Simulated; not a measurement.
# K4PtAgSb2, PBE: a self-consistent calculation at fixed positions

Program: an electronic-structure code (development build), plane waves with its own PAW datasets. The cell is a crystal's, with a point defect. It was generated, and needn't be a real material.

## Input

Lengths are in Å, energies in eV and positions fractional. Keys for the starting density, mixing and convergence are left out.

```yaml
crystal:
  lattice:
    - [5.110514, 3.950729, -0.131223]
    - [5.145123, -3.994313, -0.074523]
    - [0.123763, 0.042953, -5.963268]
  atoms:
    - { symbol: K, position: [0.670142, 0.952235, 0.790934] }
    - { symbol: K, position: [0.331019, 0.024783, 0.277058] }
    - { symbol: K, position: [0.975239, 0.645252, 0.271784] }
    - { symbol: K, position: [0.049798, 0.312596, 0.71781] }
    - { symbol: Pt, position: [0.487012, 0.496449, 0.97663] }
    - { symbol: Ag, position: [0.450319, 0.509187, 0.521025] }
    - { symbol: Sb, position: [0.241716, 0.769644, 0.745364] }
    - { symbol: Sb, position: [0.796709, 0.252284, 0.253107] }
kpoints:
  mp_grid: { grid: [3, 3, 3], shift: [0.5, 0.0, 0.5] }
magnetization:
  spin_polarized: false
scf:
  occupations: { method: fermi_dirac }
  lower_state_search: "off"
hamiltonian:
  pseudopotentials: { kind: paw }
  xc: pbe
basis:
  ecutwfc: 420
```

## Result

- Free energy: -39235.1298 eV per cell, -4904.3912 eV per atom (its zero depends on the PAW datasets)
- Energy extrapolated to zero smearing: -39235.0528 eV per cell
- Valence electrons: 103
- k-points at the start of the run: 14
- Spin: not polarised

Electrons near each atom are the smooth valence density's integral over a sphere (radii in Å: K 1.40, Pt 1.40, Ag 1.40, Sb 1.40). The spheres may overlap, only waves up to 11 Å⁻¹ are summed, and the values aren't ionic charges.

| Atom | Electrons |
|---|---|
| K 1 | 7.86 |
| K 2 | 7.86 |
| K 3 | 7.89 |
| K 4 | 7.87 |
| Pt 5 | 16.92 |
| Ag 6 | 18.28 |
| Sb 7 | 13.48 |
| Sb 8 | 13.16 |

Long-wave Fourier components of the smooth valence density, as its integral over the cell times exp(-iG·r), in electrons:

| h k l | d, Å | Re | Im |
|---|---|---|---|
| 0 1 0 | 6.306 | -24.6 | 0.54 |
| 1 0 0 | 6.252 | -20.4 | -8.23 |
| 0 0 1 | 5.959 | -3.64 | 4.30 |
| 1 1 0 | 5.124 | 35.9 | -0.09 |
| 1 0 1 | 4.394 | 13.2 | -0.58 |
| 0 1 1 | 4.361 | -11.9 | -1.47 |
| 0 1 -1 | 4.302 | 17.5 | 1.17 |
| 1 0 -1 | 4.237 | -16.5 | 13.1 |
| 1 -1 0 | 3.972 | -0.92 | 8.33 |
| 1 1 1 | 3.966 | -4.02 | 4.37 |
| 1 1 -1 | 3.809 | 2.51 | -4.19 |
| 1 -1 1 | 3.328 | -16.4 | 3.85 |
| 1 -1 -1 | 3.283 | 16.8 | -8.48 |
| 0 2 0 | 3.153 | 10.4 | 1.50 |

This state isn't known to be the ground state.
